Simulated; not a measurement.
# HoS, B3LYP: a self-consistent calculation at fixed positions

Program: an electronic-structure code (development build), plane waves with its own PAW datasets. The cell is a known structure type with other elements put in, at an estimated volume. It was generated, and needn't be a real material.

## Input

Lengths are in Å, energies in eV and positions fractional. Keys for the starting density, mixing and convergence are left out.

```yaml
crystal:
  lattice:
    - [0.0, 2.752563, 2.752563]
    - [2.752563, 0.0, 2.752563]
    - [2.752563, 2.752563, 0.0]
  atoms:
    - { symbol: Ho, position: [0.0, 0.0, 0.0], spin: 4.0 }
    - { symbol: S, position: [0.5, 0.5, 0.5], spin: 0.0 }
kpoints:
  mp_grid: { grid: [3, 3, 3], shift: [0, 0, 0] }
magnetization:
  spin_polarized: true
scf:
  occupations: { method: fermi_dirac, width: 0.1084 }
hamiltonian:
  pseudopotentials: { kind: paw }
  xc: b3lyp
basis:
  ecutwfc: 420
```

## Result

The hybrid ran on the mesh above. Its free energy and density were then corrected to a 6×6×6 mesh, by adding the change that a BLYP run showed between the two meshes.

- Free energy: -12242.9405 eV per cell, -6121.4703 eV per atom (its zero depends on the PAW datasets)
- Valence electrons: 27
- Spin: collinear
- Total spin moment of the cell: about 3.3 μB

Electrons near each atom are the smooth valence density's integral over a sphere (radii in Å: Ho 1.40, S 1.32). The spheres may overlap, only waves up to 11 Å⁻¹ are summed, and the values aren't ionic charges. The spin moments are the program's own, from other spheres that don't overlap.

| Atom | Electrons | Spin moment, μB |
|---|---|---|
| Ho 1 | 19.01 | 3.49 |
| S 2 | 5.58 | -0.02 |

Long-wave Fourier components of the smooth valence density, as its integral over the cell times exp(-iG·r), in electrons:

| h k l | d, Å | Re | Im |
|---|---|---|---|
| 0 0 1 | 3.178 | 11.1 | 0.00 |
| 0 1 0 | 3.178 | 11.1 | 0.00 |
| 1 0 0 | 3.178 | 11.1 | 0.00 |
| 1 1 1 | 3.178 | 11.1 | 0.00 |
| 0 1 1 | 2.753 | 15.1 | 0.00 |
| 1 0 1 | 2.753 | 15.1 | 0.00 |
| 1 1 0 | 2.753 | 15.1 | 0.00 |
| 0 1 -1 | 1.946 | 9.80 | 0.00 |
| 1 0 -1 | 1.946 | 9.81 | 0.00 |
| 1 1 2 | 1.946 | 9.80 | 0.00 |
| 1 2 1 | 1.946 | 9.80 | 0.00 |
| 1 -1 0 | 1.946 | 9.81 | 0.00 |
| 2 1 1 | 1.946 | 9.81 | 0.00 |
| 0 1 2 | 1.660 | 7.09 | 0.00 |

This state isn't known to be the ground state. A hybrid can settle in a wrong state on a partly filled d or f shell, so these values are doubtful.
